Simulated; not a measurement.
# Na4HgSb2, a composed functional: a self-consistent calculation at fixed positions

Program: an electronic-structure code (development build), plane waves with its own PAW datasets. The cell is a known structure type with other elements put in, then strained and with its atoms displaced. It was generated, and needn't be a real material.

## Input

Lengths are in Å, energies in eV and positions fractional. Keys for the starting density, mixing and convergence are left out.

```yaml
crystal:
  lattice:
    - [5.325448, -0.022156, -0.048624]
    - [-2.681911, 4.609261, 0.032863]
    - [-0.069566, -3.048729, 8.882046]
  atoms:
    - { symbol: Na, position: [0.194348, 0.458673, 0.62524] }
    - { symbol: Na, position: [0.825895, 0.582086, 0.382982] }
    - { symbol: Hg, position: [0.914143, 0.944888, 0.983745] }
    - { symbol: Sb, position: [0.105524, 0.203089, 0.299703] }
    - { symbol: Sb, position: [0.954738, 0.759747, 0.726458] }
    - { symbol: Na, position: [0.364067, 0.799932, 0.20467] }
    - { symbol: Na, position: [0.561427, 0.247145, 0.836799] }
kpoints:
  mp_grid: { grid: [4, 4, 2], shift: [0.0, 0.5, 0.5] }
magnetization:
  spin_polarized: false
scf:
  occupations: { method: gaussian, width: 0.0531 }
  lower_state_search: "off"
hamiltonian:
  pseudopotentials: { kind: paw }
  xc: { exchange: { pbe: 0.75, slater: 0.25 }, correlation: pbe }
basis:
  ecutwfc: 420
```

## Result

- Free energy: -32497.8670 eV per cell, -4642.5524 eV per atom (its zero depends on the PAW datasets)
- Energy extrapolated to zero smearing: -32497.8670 eV per cell
- Valence electrons: 86
- k-points at the start of the run: 16
- Spin: not polarised

Electrons near each atom are the smooth valence density's integral over a sphere (radii in Å: Na 1.40, Hg 1.40, Sb 1.40). The spheres may overlap, only waves up to 11 Å⁻¹ are summed, and the values aren't ionic charges.

| Atom | Electrons |
|---|---|
| Na 1 | 8.41 |
| Na 2 | 8.30 |
| Hg 3 | 18.72 |
| Sb 4 | 13.16 |
| Sb 5 | 13.38 |
| Na 6 | 8.25 |
| Na 7 | 8.31 |

Long-wave Fourier components of the smooth valence density, as its integral over the cell times exp(-iG·r), in electrons:

| h k l | d, Å | Re | Im |
|---|---|---|---|
| 0 0 1 | 8.887 | 6.75 | 1.83 |
| 1 -1 0 | 4.570 | 19.0 | -5.27 |
| 0 1 -1 | 4.528 | 30.1 | 7.73 |
| 1 0 0 | 4.514 | 28.2 | 1.08 |
| 0 0 2 | 4.443 | -14.3 | 9.27 |
| 1 0 -1 | 4.360 | 8.78 | 7.60 |
| 0 1 0 | 4.352 | 7.51 | 7.23 |
| 1 -1 1 | 4.345 | 23.8 | 0.00 |
| 1 -1 -1 | 3.832 | -5.84 | 0.00 |
| 0 1 -2 | 3.778 | -4.74 | -3.15 |
| 1 0 1 | 3.757 | -8.83 | 10.6 |
| 1 0 -2 | 3.504 | 18.3 | 11.5 |
| 0 1 1 | 3.488 | 18.6 | -0.36 |
| 1 -1 2 | 3.463 | 24.8 | 15.3 |

This state isn't known to be the ground state.
